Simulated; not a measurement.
# Bi2Fe2O6, PBE: a self-consistent calculation at fixed positions

Program: an electronic-structure code (development build), plane waves with its own PAW datasets. The cell is strained, with displaced atoms. It was generated, and needn't be a real material.

## Input

Lengths are in Å, energies in eV and positions fractional. Keys for the starting density, mixing and convergence are left out.

```yaml
crystal:
  lattice:
    - [5.664085, 0.068198, -0.02687]
    - [-2.772981, 4.837485, -0.002025]
    - [-2.834645, 1.574953, 4.730757]
  atoms:
    - { symbol: Bi, position: [0.968108, 0.072331, 0.923795] }
    - { symbol: Bi, position: [0.498419, 0.428455, 0.523755] }
    - { symbol: Fe, position: [0.201769, 0.797889, 0.644786] }
    - { symbol: Fe, position: [0.741167, 0.318028, 0.164685] }
    - { symbol: O, position: [0.456567, 0.09212, 0.901728] }
    - { symbol: O, position: [0.948806, 0.506746, 0.837021] }
    - { symbol: O, position: [0.463854, 0.572759, 0.814319] }
    - { symbol: O, position: [0.414198, 0.022787, 0.389185] }
    - { symbol: O, position: [0.062959, 0.598126, 0.368744] }
    - { symbol: O, position: [0.902741, 0.982195, 0.33225] }
kpoints:
  mp_grid: { grid: [4, 4, 4], shift: [0.5, 0.5, 0.0] }
magnetization:
  spin_polarized: false
scf:
  occupations: { method: fermi_dirac }
  lower_state_search: "off"
hamiltonian:
  pseudopotentials: { kind: paw }
  xc: pbe
basis:
  ecutwfc: 420
```

## Result

- Free energy: -37151.0138 eV per cell, -3715.1014 eV per atom (its zero depends on the PAW datasets)
- Energy extrapolated to zero smearing: -37150.8268 eV per cell
- Valence electrons: 98
- k-points at the start of the run: 32
- Spin: not polarised

Electrons near each atom are the smooth valence density's integral over a sphere (radii in Å: Bi 1.40, Fe 1.40, O 0.95). The spheres may overlap, only waves up to 11 Å⁻¹ are summed, and the values aren't ionic charges.

| Atom | Electrons |
|---|---|
| Bi 1 | 12.51 |
| Bi 2 | 12.77 |
| Fe 3 | 16.39 |
| Fe 4 | 15.64 |
| O 5 | 5.65 |
| O 6 | 5.68 |
| O 7 | 5.57 |
| O 8 | 5.55 |
| O 9 | 5.54 |
| O 10 | 5.56 |

Long-wave Fourier components of the smooth valence density, as its integral over the cell times exp(-iG·r), in electrons:

| h k l | d, Å | Re | Im |
|---|---|---|---|
| 0 0 1 | 4.722 | -3.72 | 6.22 |
| 1 0 0 | 4.655 | 2.39 | -0.04 |
| 0 1 0 | 4.615 | -1.07 | -6.26 |
| 1 -1 -1 | 4.591 | 0.85 | 4.23 |
| 1 0 -1 | 4.078 | -9.33 | 18.2 |
| 0 1 1 | 4.002 | -8.38 | -16.4 |
| 1 -1 0 | 3.990 | -13.7 | -15.8 |
| 0 1 -1 | 2.873 | 18.1 | -13.4 |
| 1 -1 -2 | 2.866 | 24.0 | -12.4 |
| 1 0 1 | 2.865 | 24.0 | 13.4 |
| 1 1 0 | 2.846 | 27.9 | 1.38 |
| 2 -1 -1 | 2.831 | 25.4 | 1.95 |
| 1 -2 -1 | 2.788 | 24.7 | 3.64 |
| 1 0 -2 | 2.471 | -6.24 | -7.78 |

This state isn't known to be the ground state.
